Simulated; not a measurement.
# Co2O6Sr2, PBE +U: a self-consistent calculation at fixed positions

Program: an electronic-structure code (development build), plane waves with its own PAW datasets. The cell is a known structure type with other elements put in, at an estimated volume. It was generated, and needn't be a real material.

## Input

Lengths are in Å, energies in eV and positions fractional. Keys for the starting density, mixing and convergence are left out.

```yaml
crystal:
  lattice:
    - [0.0, 3.88866241, 3.88866241]
    - [3.88866241, 0.0, 3.88866241]
    - [3.88866241, 3.88866241, 0.0]
  atoms:
    - { symbol: Co, position: [0.0, 0.0, 0.0], spin: 3.5 }
    - { symbol: Co, position: [0.5, 0.5, 0.5], spin: -3.5 }
    - { symbol: O, position: [0.75, 0.25, 0.25] }
    - { symbol: O, position: [0.25, 0.75, 0.75] }
    - { symbol: O, position: [0.25, 0.75, 0.25] }
    - { symbol: O, position: [0.75, 0.25, 0.75] }
    - { symbol: O, position: [0.25, 0.25, 0.75] }
    - { symbol: O, position: [0.75, 0.75, 0.25] }
    - { symbol: Sr, position: [0.25, 0.25, 0.25] }
    - { symbol: Sr, position: [0.75, 0.75, 0.75] }
  symmetry: { detect: false, time_reversal: true }
kpoints:
  mp_grid: { grid: [4, 4, 4], shift: [0.0, 0.0, 0.0] }
magnetization:
  spin_polarized: true
scf:
  occupations: { method: gaussian, width: 0.0127 }
hamiltonian:
  pseudopotentials: { kind: paw }
  xc: pbe
  hubbard:
    projectors: all-electron-ortho-atomic
    sites: [{ species: Co, l: d, u_eff: 6.26 }]
basis:
  ecutwfc: 420
```

## Result

- Free energy: -20740.3697 eV per cell, -2074.0370 eV per atom (its zero depends on the PAW datasets)
- Energy extrapolated to zero smearing: -20740.3691 eV per cell
- Valence electrons: 90
- k-points at the start of the run: 36
- Spin: collinear
- Total spin moment of the cell: about -2.0 μB

Electrons near each atom are the smooth valence density's integral over a sphere (radii in Å: Co 1.39, O 0.95, Sr 1.40). The spheres may overlap, only waves up to 11 Å⁻¹ are summed, and the values aren't ionic charges. The spin moments are the program's own, from other spheres that don't overlap.

| Atom | Electrons | Spin moment, μB |
|---|---|---|
| Co 1 | 17.41 | -2.08 |
| Co 2 | 17.41 | -2.08 |
| O 3 | 5.61 | 0.38 |
| O 4 | 5.61 | 0.38 |
| O 5 | 5.61 | 0.40 |
| O 6 | 5.61 | 0.40 |
| O 7 | 5.61 | 0.39 |
| O 8 | 5.61 | 0.39 |
| Sr 9 | 8.04 | -0.01 |
| Sr 10 | 8.04 | -0.01 |

Long-wave Fourier components of the smooth valence density, as its integral over the cell times exp(-iG·r), in electrons:

| h k l | d, Å | Re | Im |
|---|---|---|---|
| 0 1 1 | 3.889 | 25.6 | 0.00 |
| 1 0 1 | 3.889 | 25.6 | 0.00 |
| 1 1 0 | 3.889 | 25.6 | 0.00 |
| 0 1 -1 | 2.750 | 23.5 | 0.00 |
| 1 0 -1 | 2.750 | 23.4 | 0.00 |
| 1 1 2 | 2.750 | 23.5 | 0.00 |
| 1 2 1 | 2.750 | 23.5 | 0.00 |
| 1 -1 0 | 2.750 | 23.5 | 0.00 |
| 2 1 1 | 2.750 | 23.5 | 0.00 |
| 0 1 2 | 2.345 | 0.04 | 0.00 |
| 0 2 1 | 2.345 | -0.04 | 0.00 |
| 1 1 -1 | 2.345 | -0.04 | 0.00 |
| 1 2 0 | 2.345 | -0.04 | 0.00 |
| 1 2 2 | 2.345 | 0.04 | 0.00 |

This state isn't known to be the ground state.
